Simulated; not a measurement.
# Te2As4, r2SCAN: a self-consistent calculation at fixed positions

Program: an electronic-structure code (development build), plane waves with its own PAW datasets. The cell is a known structure type with other elements put in, then strained and with its atoms displaced. It was generated, and needn't be a real material.

## Input

Lengths are in Å, energies in eV and positions fractional. Keys for the starting density, mixing and convergence are left out.

```yaml
crystal:
  lattice:
    - [6.015761, -0.002932, -0.00757]
    - [-0.003349, 6.877077, 0.014426]
    - [-0.004193, 0.006995, 3.3355]
  atoms:
    - { symbol: Te, position: [0.989764, 0.006384, 0.94462] }
    - { symbol: Te, position: [0.510994, 0.494491, 0.500269] }
    - { symbol: As, position: [0.150867, 0.363807, 0.992414] }
    - { symbol: As, position: [0.799252, 0.610289, 0.014443] }
    - { symbol: As, position: [0.687359, 0.140136, 0.434573] }
    - { symbol: As, position: [0.359338, 0.87798, 0.441669] }
kpoints:
  mp_grid: { grid: [3, 3, 5], shift: [0.5, 0.5, 0.0] }
magnetization:
  spin_polarized: false
scf:
  occupations: { method: fermi_dirac }
  lower_state_search: "off"
hamiltonian:
  pseudopotentials: { kind: paw }
  xc: r2scan
basis:
  ecutwfc: 500
```

## Result

- Free energy: -33444.0570 eV per cell, -5574.0095 eV per atom (its zero depends on the PAW datasets)
- Energy extrapolated to zero smearing: -33444.0144 eV per cell
- Valence electrons: 92
- k-points at the start of the run: 23
- Spin: not polarised

Electrons near each atom are the smooth valence density's integral over a sphere (radii in Å: Te 1.40, As 1.40). The spheres may overlap, only waves up to 11 Å⁻¹ are summed, and the values aren't ionic charges.

| Atom | Electrons |
|---|---|
| Te 1 | 14.17 |
| Te 2 | 14.27 |
| As 3 | 13.93 |
| As 4 | 14.12 |
| As 5 | 14.10 |
| As 6 | 13.87 |

Long-wave Fourier components of the smooth valence density, as its integral over the cell times exp(-iG·r), in electrons:

| h k l | d, Å | Re | Im |
|---|---|---|---|
| 0 1 0 | 6.877 | -0.91 | -3.70 |
| 1 0 0 | 6.016 | -1.72 | 5.67 |
| 1 -1 0 | 4.530 | 7.77 | 2.77 |
| 1 1 0 | 4.526 | 8.53 | -7.03 |
| 0 2 0 | 3.438 | 19.6 | 0.22 |
| 0 0 1 | 3.336 | 0.94 | -5.07 |
| 2 0 0 | 3.008 | -1.95 | -1.04 |
| 0 1 1 | 3.006 | -8.24 | -2.12 |
| 0 1 -1 | 2.996 | -9.15 | 1.04 |
| 1 -2 0 | 2.986 | -34.0 | 3.24 |
| 1 2 0 | 2.984 | 34.5 | 0.93 |
| 1 0 -1 | 2.920 | 33.7 | -6.74 |
| 1 0 1 | 2.914 | 37.5 | 6.89 |
| 2 -1 0 | 2.757 | 24.2 | 5.78 |

This state isn't known to be the ground state.
